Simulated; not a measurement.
# Cs2Cl6Re, PBE: a self-consistent calculation at fixed positions

Program: an electronic-structure code (development build), plane waves with its own PAW datasets. The cell is strained, with displaced atoms. It was generated, and needn't be a real material.

## Input

Lengths are in Å, energies in eV and positions fractional. Keys for the starting density, mixing and convergence are left out.

```yaml
crystal:
  lattice:
    - [-0.002789, 5.358706, 5.591904]
    - [5.311021, 0.225029, 5.364086]
    - [5.268344, 5.088211, 0.267706]
  atoms:
    - { symbol: Cs, position: [0.24411, 0.268485, 0.262874] }
    - { symbol: Cs, position: [0.727615, 0.746629, 0.759635] }
    - { symbol: Cl, position: [0.777421, 0.226005, 0.229358] }
    - { symbol: Cl, position: [0.218718, 0.770281, 0.247249] }
    - { symbol: Cl, position: [0.240722, 0.780985, 0.751848] }
    - { symbol: Cl, position: [0.768551, 0.239619, 0.754349] }
    - { symbol: Cl, position: [0.240552, 0.207846, 0.772685] }
    - { symbol: Cl, position: [0.771642, 0.776527, 0.219015] }
    - { symbol: Re, position: [0.021749, 0.98797, 0.991924] }
kpoints:
  mp_grid: { grid: [3, 3, 3], shift: [0.0, 0.0, 0.5] }
magnetization:
  spin_polarized: false
scf:
  occupations: { method: fermi_dirac }
  lower_state_search: "off"
hamiltonian:
  pseudopotentials: { kind: paw }
  xc: pbe
basis:
  ecutwfc: 420
```

## Result

- Free energy: -28697.6618 eV per cell, -3188.6291 eV per atom (its zero depends on the PAW datasets)
- Energy extrapolated to zero smearing: -28697.4728 eV per cell
- Valence electrons: 75
- k-points at the start of the run: 14
- Spin: not polarised

Electrons near each atom are the smooth valence density's integral over a sphere (radii in Å: Cs 1.40, Cl 1.28, Re 1.40). The spheres may overlap, only waves up to 11 Å⁻¹ are summed, and the values aren't ionic charges.

| Atom | Electrons |
|---|---|
| Cs 1 | 6.68 |
| Cs 2 | 6.68 |
| Cl 3 | 6.19 |
| Cl 4 | 6.25 |
| Cl 5 | 6.23 |
| Cl 6 | 6.18 |
| Cl 7 | 6.25 |
| Cl 8 | 6.20 |
| Re 9 | 13.44 |

Long-wave Fourier components of the smooth valence density, as the integral over the cell of the density times exp(-iG·r), in electrons:

| h k l | d, Å | Re | Im |
|---|---|---|---|
| 1 0 0 | 6.249 | 16.3 | -1.69 |
| 1 1 1 | 6.242 | 18.7 | -0.10 |
| 0 1 0 | 5.892 | 17.2 | 0.95 |
| 0 0 1 | 5.828 | 15.3 | 0.71 |
| 1 1 0 | 5.326 | 11.7 | -2.14 |
| 0 1 1 | 5.291 | 11.4 | 2.98 |
| 1 0 1 | 5.094 | 11.2 | -1.73 |
| 2 1 1 | 3.869 | 9.91 | -2.06 |
| 1 2 1 | 3.769 | 10.2 | -0.62 |
| 1 0 -1 | 3.738 | 9.46 | 1.51 |
| 1 -1 0 | 3.687 | 9.45 | -2.00 |
| 1 1 2 | 3.653 | 9.16 | -0.22 |
| 0 1 -1 | 3.518 | 9.29 | -0.22 |
| 2 2 1 | 3.290 | 6.10 | -0.99 |

This state isn't known to be the ground state.
